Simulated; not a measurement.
# Co2F4, a composed functional: a self-consistent calculation at fixed positions

Program: an electronic-structure code (development build), plane waves with its own PAW datasets. The cell is strained, with displaced atoms. It was generated, and needn't be a real material.

## Input

Lengths are in Å, energies in eV and positions fractional. Keys for the starting density, mixing and convergence are left out.

```yaml
crystal:
  lattice:
    - [4.642408, 0.062236, 0.043694]
    - [0.062236, 4.684039, 0.09956]
    - [0.02959, 0.067424, 3.135901]
  atoms:
    - { symbol: Co, position: [0.004664, 0.005676, 0.974771] }
    - { symbol: Co, position: [0.489233, 0.498899, 0.523704] }
    - { symbol: F, position: [0.307691, 0.305657, 0.988133] }
    - { symbol: F, position: [0.199794, 0.807107, 0.51348] }
    - { symbol: F, position: [0.689752, 0.702686, 0.992175] }
    - { symbol: F, position: [0.797694, 0.196815, 0.498162] }
kpoints:
  mp_grid: { grid: [4, 4, 6], shift: [0.0, 0.5, 0.0] }
magnetization:
  spin_polarized: false
scf:
  occupations: { method: fermi_dirac }
  lower_state_search: "off"
hamiltonian:
  pseudopotentials: { kind: paw }
  xc: { exchange: pbe, correlation: lyp }
basis:
  ecutwfc: 420
```

## Result

- Free energy: -13488.9736 eV per cell, -2248.1623 eV per atom (its zero depends on the PAW datasets)
- Energy extrapolated to zero smearing: -13488.8714 eV per cell
- Valence electrons: 62
- k-points at the start of the run: 48
- Spin: not polarised

Electrons near each atom are the smooth valence density's integral over a sphere (radii in Å: Co 1.39, F 0.96). The spheres may overlap, only waves up to 11 Å⁻¹ are summed, and the values aren't ionic charges.

| Atom | Electrons |
|---|---|
| Co 1 | 16.65 |
| Co 2 | 16.81 |
| F 3 | 6.71 |
| F 4 | 6.72 |
| F 5 | 6.68 |
| F 6 | 6.71 |

Long-wave Fourier components of the smooth valence density, as the integral over the cell of the density times exp(-iG·r), in electrons:

| h k l | d, Å | Re | Im |
|---|---|---|---|
| 0 1 0 | 4.680 | 0.27 | -0.56 |
| 1 0 0 | 4.641 | -0.73 | -1.39 |
| 1 1 0 | 3.339 | 28.6 | 0.23 |
| 1 -1 0 | 3.253 | 28.1 | 1.07 |
| 0 0 1 | 3.133 | 0.00 | 5.02 |
| 0 1 1 | 2.656 | 16.3 | -0.14 |
| 1 0 1 | 2.619 | 17.1 | 0.39 |
| 1 0 -1 | 2.575 | 15.4 | 0.37 |
| 0 1 -1 | 2.554 | 16.4 | -0.22 |
| 0 2 0 | 2.340 | 7.29 | -0.06 |
| 1 1 1 | 2.336 | -16.3 | 1.89 |
| 2 0 0 | 2.320 | 7.28 | 0.60 |
| 1 -1 -1 | 2.276 | 16.0 | -3.71 |
| 1 -1 1 | 2.238 | 16.0 | 3.40 |

This state isn't known to be the ground state. Spin polarisation was switched off, and a magnetic state may lie much lower.
